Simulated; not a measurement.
# Zr2AgGe8, r2SCAN: a self-consistent calculation at fixed positions

Program: an electronic-structure code (development build), plane waves with its own PAW datasets. The cell is a stack of two films. It was generated, and needn't be a real material.

## Input

Lengths are in Å, energies in eV and positions fractional. Keys for the starting density, mixing and convergence are left out.

```yaml
crystal:
  lattice:
    - [3.31687, 0.028587, -0.076325]
    - [1.601504, -6.711125, -0.098539]
    - [-0.256479, 0.101877, 11.523331]
  atoms:
    - { symbol: Zr, position: [0.394212, 0.649434, 0.040278] }
    - { symbol: Zr, position: [0.720149, 0.004096, 0.133595] }
    - { symbol: Ag, position: [0.009991, 0.390882, 0.220586] }
    - { symbol: Ge, position: [0.885158, 0.523861, 0.424722] }
    - { symbol: Ge, position: [0.084342, 0.103337, 0.753494] }
    - { symbol: Ge, position: [0.163065, 0.949942, 0.391959] }
    - { symbol: Ge, position: [0.353723, 0.543058, 0.715813] }
    - { symbol: Ge, position: [0.738313, 0.820553, 0.497465] }
    - { symbol: Ge, position: [0.940846, 0.411287, 0.820747] }
    - { symbol: Ge, position: [0.444276, 0.386985, 0.532899] }
    - { symbol: Ge, position: [0.649239, 0.979414, 0.852865] }
kpoints:
  mp_grid: { grid: [6, 3, 2], shift: [0.5, 0.0, 0.0] }
magnetization:
  spin_polarized: false
scf:
  occupations: { method: fermi_dirac }
  lower_state_search: "off"
hamiltonian:
  pseudopotentials: { kind: paw }
  xc: r2scan
basis:
  ecutwfc: 500
```

## Result

- Free energy: -50406.7298 eV per cell, -4582.4300 eV per atom (its zero depends on the PAW datasets)
- Energy extrapolated to zero smearing: -50406.5950 eV per cell
- Valence electrons: 155
- k-points at the start of the run: 18
- Spin: not polarised

Electrons near each atom are the smooth valence density's integral over a sphere (radii in Å: Zr 1.40, Ag 1.40, Ge 1.40). The spheres may overlap, only waves up to 11 Å⁻¹ are summed, and the values aren't ionic charges.

| Atom | Electrons |
|---|---|
| Zr 1 | 9.76 |
| Zr 2 | 9.79 |
| Ag 3 | 18.04 |
| Ge 4 | 13.51 |
| Ge 5 | 13.50 |
| Ge 6 | 13.05 |
| Ge 7 | 13.26 |
| Ge 8 | 13.44 |
| Ge 9 | 13.43 |
| Ge 10 | 13.19 |
| Ge 11 | 13.19 |

Long-wave Fourier components of the smooth valence density, as its integral over the cell times exp(-iG·r), in electrons:

| h k l | d, Å | Re | Im |
|---|---|---|---|
| 0 0 1 | 11.513 | -16.2 | 8.41 |
| 0 1 0 | 6.724 | -14.3 | -3.38 |
| 0 1 -1 | 5.853 | 4.48 | -7.13 |
| 0 1 1 | 5.760 | 15.2 | -3.45 |
| 0 0 2 | 5.756 | -9.64 | 14.2 |
| 0 1 -2 | 4.413 | 6.39 | 16.0 |
| 0 1 2 | 4.334 | -1.01 | 39.7 |
| 0 0 3 | 3.838 | -39.9 | -30.1 |
| 0 2 0 | 3.362 | 46.5 | 24.8 |
| 0 1 -3 | 3.360 | -16.2 | 20.1 |
| 0 1 3 | 3.307 | 11.7 | 3.87 |
| 0 2 -1 | 3.243 | -17.4 | -23.8 |
| 1 0 0 | 3.231 | 16.0 | 4.83 |
| 0 2 1 | 3.211 | 14.9 | -9.38 |

This state isn't known to be the ground state.
